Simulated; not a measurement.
# Cs2FeF6Na, r2SCAN +U: a self-consistent calculation at fixed positions

Program: an electronic-structure code (development build), plane waves with its own PAW datasets. The cell is a slab in vacuum. It was generated, and needn't be a real material.

## Input

Lengths are in Å, energies in eV and positions fractional. Keys for the starting density, mixing and convergence are left out.

```yaml
crystal:
  lattice:
    - [6.101201, 0.0, 0.0]
    - [2.989635, -5.125883, 0.0]
    - [0.0, 0.0, 17.495217]
  atoms:
    - { symbol: Cs, position: [0.397945, 0.32748, 0.090527] }
    - { symbol: Cs, position: [0.000866, 0.071398, 0.2456] }
    - { symbol: Fe, position: [0.02325, 0.044127, 0.021574], spin: 4.0 }
    - { symbol: F, position: [0.873883, 0.341702, 0.105324] }
    - { symbol: F, position: [0.542425, 0.505104, 0.254356] }
    - { symbol: F, position: [0.516239, 0.044464, 0.250699] }
    - { symbol: F, position: [0.926658, 0.846609, 0.092927] }
    - { symbol: F, position: [0.338637, 0.866875, 0.104564] }
    - { symbol: F, position: [0.08592, 0.517022, 0.259128] }
    - { symbol: Na, position: [0.738731, 0.677283, 0.172263] }
kpoints:
  mp_grid: { grid: [4, 4, 1], shift: [0.5, 0.5, 0.0] }
magnetization:
  spin_polarized: true
scf:
  occupations: { method: fermi_dirac, width: 0.0456 }
hamiltonian:
  pseudopotentials: { kind: paw }
  xc: r2scan
  hubbard:
    projectors: all-electron-ortho-atomic
    sites: [{ species: Fe, l: d, u: 3.69, j: 0.57 }]
basis:
  ecutwfc: 500
```

## Result

- Free energy: -22205.7377 eV per cell, -2220.5738 eV per atom (its zero depends on the PAW datasets)
- Energy extrapolated to zero smearing: -22205.7224 eV per cell
- Valence electrons: 85
- k-points at the start of the run: 8
- Spin: collinear
- Total spin moment of the cell: about 3.0 μB

Electrons near each atom are the smooth valence density's integral over a sphere (radii in Å: Cs 1.40, Fe 1.40, F 0.96, Na 1.40). The spheres may overlap, only waves up to 11 Å⁻¹ are summed, and the values aren't ionic charges. The spin moments are the program's own, from other spheres that don't overlap.

| Atom | Electrons | Spin moment, μB |
|---|---|---|
| Cs 1 | 6.69 | 0.01 |
| Cs 2 | 6.72 | 0.00 |
| Fe 3 | 14.85 | 3.38 |
| F 4 | 6.71 | 0.02 |
| F 5 | 6.53 | -0.44 |
| F 6 | 6.53 | -0.43 |
| F 7 | 6.71 | 0.07 |
| F 8 | 6.68 | 0.02 |
| F 9 | 6.51 | -0.46 |
| Na 10 | 8.42 | 0.00 |

Eigenvalues of the Hubbard occupation matrices (spin up; spin down):

- Fe 3 3d: 0.99 0.99 1.00 1.00 1.00; 0.03 0.03 0.05 0.10 1.00

Long-wave Fourier components of the smooth valence density, as the integral over the cell of the density times exp(-iG·r), in electrons:

| h k l | d, Å | Re | Im |
|---|---|---|---|
| 0 0 1 | 17.495 | 43.3 | -56.9 |
| 0 0 2 | 8.748 | -9.37 | -37.1 |
| 0 0 3 | 5.832 | -1.12 | -3.92 |
| 1 0 0 | 5.270 | 14.0 | 3.23 |
| 1 1 0 | 5.215 | 9.36 | -8.17 |
| 0 1 0 | 5.126 | 10.1 | -0.55 |
| 1 0 1 | 5.046 | 19.7 | -0.78 |
| 1 0 -1 | 5.046 | 10.2 | 2.01 |
| 1 1 1 | 4.998 | 8.51 | -5.54 |
| 1 1 -1 | 4.998 | 15.5 | -9.49 |
| 0 1 1 | 4.919 | 15.6 | 0.94 |
| 0 1 -1 | 4.919 | 11.4 | -2.35 |
| 1 0 2 | 4.514 | 20.2 | -11.3 |
| 1 0 -2 | 4.514 | 10.3 | 0.15 |

This state isn't known to be the ground state.
